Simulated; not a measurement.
# Sn2RhNb6, PBEsol: a self-consistent calculation at fixed positions

Program: an electronic-structure code (development build), plane waves with its own PAW datasets. The cell is a known structure type with other elements put in, at an estimated volume. It was generated, and needn't be a real material.

## Input

Lengths are in Å, energies in eV and positions fractional. Keys for the starting density, mixing and convergence are left out.

```yaml
crystal:
  lattice:
    - [0.0, 5.19825, 0.0]
    - [4.7853, -2.599125, 0.0]
    - [1.242089, 0.0, -8.760229]
  atoms:
    - { symbol: Sn, position: [0.14474, 0.28948, 0.75097] }
    - { symbol: Sn, position: [0.85526, 0.71052, 0.24903] }
    - { symbol: Rh, position: [0.0, 0.0, 0.0] }
    - { symbol: Nb, position: [0.4703, 0.9406, 0.7247] }
    - { symbol: Nb, position: [0.5297, 0.0594, 0.2753] }
    - { symbol: Nb, position: [0.2926, 0.5852, 0.0705] }
    - { symbol: Nb, position: [0.7074, 0.4148, 0.9295] }
    - { symbol: Nb, position: [0.1736, 0.3472, 0.4092] }
    - { symbol: Nb, position: [0.8264, 0.6528, 0.5908] }
kpoints:
  mp_grid: { grid: [4, 4, 2], shift: [0.0, 0.5, 0.5] }
magnetization:
  spin_polarized: false
scf:
  occupations: { method: fermi_dirac }
  lower_state_search: "off"
hamiltonian:
  pseudopotentials: { kind: paw }
  xc: pbesol
basis:
  ecutwfc: 420
```

## Result

- Free energy: -45204.4471 eV per cell, -5022.7163 eV per atom (its zero depends on the PAW datasets)
- Energy extrapolated to zero smearing: -45204.2769 eV per cell
- Valence electrons: 123
- k-points at the start of the run: 10
- Spin: not polarised

Electrons near each atom are the smooth valence density's integral over a sphere (radii in Å: Sn 1.40, Rh 1.40, Nb 1.40). The spheres may overlap, only waves up to 11 Å⁻¹ are summed, and the values aren't ionic charges.

| Atom | Electrons |
|---|---|
| Sn 1 | 12.39 |
| Sn 2 | 12.39 |
| Rh 3 | 16.25 |
| Nb 4 | 10.92 |
| Nb 5 | 10.92 |
| Nb 6 | 11.03 |
| Nb 7 | 11.03 |
| Nb 8 | 10.92 |
| Nb 9 | 10.92 |

Long-wave Fourier components of the smooth valence density, as its integral over the cell times exp(-iG·r), in electrons:

| h k l | d, Å | Re | Im |
|---|---|---|---|
| 0 0 1 | 8.760 | 13.9 | 0.00 |
| 0 1 0 | 4.738 | -1.13 | 0.00 |
| 1 0 0 | 4.558 | 12.0 | 0.00 |
| 1 -1 0 | 4.558 | 12.0 | 0.00 |
| 0 1 1 | 4.436 | 14.9 | 0.00 |
| 0 0 2 | 4.380 | -5.66 | 0.00 |
| 1 0 1 | 4.160 | 8.27 | 0.00 |
| 1 -1 -1 | 4.160 | 8.27 | 0.00 |
| 0 1 -1 | 3.942 | -3.94 | 0.00 |
| 1 0 -1 | 3.936 | 1.45 | 0.00 |
| 1 -1 1 | 3.936 | 1.45 | 0.00 |
| 0 1 2 | 3.468 | 10.3 | 0.00 |
| 1 0 2 | 3.270 | 14.9 | 0.00 |
| 1 -1 -2 | 3.270 | 14.9 | 0.00 |

This state isn't known to be the ground state.
